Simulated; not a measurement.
# Li2H6SnO6, PBE: a self-consistent calculation at fixed positions

Program: an electronic-structure code (development build), plane waves with its own PAW datasets. The cell is a known structure type with other elements put in, then strained and with its atoms displaced. It was generated, and needn't be a real material.

## Input

Lengths are in Å, energies in eV and positions fractional. Keys for the starting density, mixing and convergence are left out.

```yaml
crystal:
  lattice:
    - [2.806241, 1.614235, 4.505609]
    - [-2.741321, 1.583166, 4.476056]
    - [0.005554, -3.228685, 4.502198]
  atoms:
    - { symbol: Li, position: [0.32737, 0.339163, 0.339551] }
    - { symbol: Li, position: [0.688309, 0.675518, 0.645999] }
    - { symbol: H, position: [0.411908, 0.173681, 0.867888] }
    - { symbol: H, position: [0.849821, 0.38219, 0.20582] }
    - { symbol: H, position: [0.17305, 0.855262, 0.418369] }
    - { symbol: H, position: [0.600464, 0.828392, 0.129243] }
    - { symbol: H, position: [0.120842, 0.593508, 0.829389] }
    - { symbol: H, position: [0.831998, 0.145438, 0.574142] }
    - { symbol: Sn, position: [0.997074, 0.005744, 0.989059] }
    - { symbol: O, position: [0.374059, 0.082583, 0.791519] }
    - { symbol: O, position: [0.787618, 0.38139, 0.075367] }
    - { symbol: O, position: [0.089254, 0.784469, 0.378533] }
    - { symbol: O, position: [0.63094, 0.900444, 0.211053] }
    - { symbol: O, position: [0.226676, 0.63041, 0.91475] }
    - { symbol: O, position: [0.911875, 0.233907, 0.616615] }
kpoints:
  mp_grid: { grid: [4, 4, 4], shift: [0.5, 0.0, 0.5] }
magnetization:
  spin_polarized: false
scf:
  occupations: { method: fermi_dirac }
  lower_state_search: "off"
hamiltonian:
  pseudopotentials: { kind: paw }
  xc: pbe
basis:
  ecutwfc: 420
```

## Result

- Free energy: -9936.8912 eV per cell, -662.4594 eV per atom (its zero depends on the PAW datasets)
- Energy extrapolated to zero smearing: -9936.8912 eV per cell
- Valence electrons: 62
- k-points at the start of the run: 32
- Spin: not polarised

Electrons near each atom are the smooth valence density's integral over a sphere (radii in Å: Li 1.40, H 0.66, Sn 1.40, O 0.95). The spheres may overlap, only waves up to 11 Å⁻¹ are summed, and the values aren't ionic charges.

| Atom | Electrons |
|---|---|
| Li 1 | 2.78 |
| Li 2 | 2.86 |
| H 3 | 1.15 |
| H 4 | 1.12 |
| H 5 | 1.31 |
| H 6 | 1.46 |
| H 7 | 0.88 |
| H 8 | 1.09 |
| Sn 9 | 13.27 |
| O 10 | 5.95 |
| O 11 | 5.93 |
| O 12 | 5.98 |
| O 13 | 6.03 |
| O 14 | 5.85 |
| O 15 | 5.93 |

Long-wave Fourier components of the smooth valence density, as its integral over the cell times exp(-iG·r), in electrons:

| h k l | d, Å | Re | Im |
|---|---|---|---|
| 1 0 0 | 4.560 | 12.7 | 0.38 |
| 0 0 1 | 4.551 | 12.3 | 0.65 |
| 0 1 0 | 4.495 | 11.7 | 0.36 |
| 1 1 1 | 4.494 | 12.1 | 0.19 |
| 1 0 1 | 3.924 | 9.39 | 0.49 |
| 1 1 0 | 3.916 | 9.72 | -1.18 |
| 0 1 1 | 3.915 | 11.2 | 0.47 |
| 1 0 -1 | 2.797 | -2.75 | -0.41 |
| 2 1 1 | 2.774 | 3.60 | -0.13 |
| 1 -1 0 | 2.773 | -2.17 | 0.38 |
| 0 1 -1 | 2.770 | -1.73 | -0.58 |
| 1 1 2 | 2.770 | 3.88 | 1.42 |
| 1 2 1 | 2.741 | 2.45 | -0.34 |
| 2 1 0 | 2.376 | 29.3 | -1.66 |

This state isn't known to be the ground state.
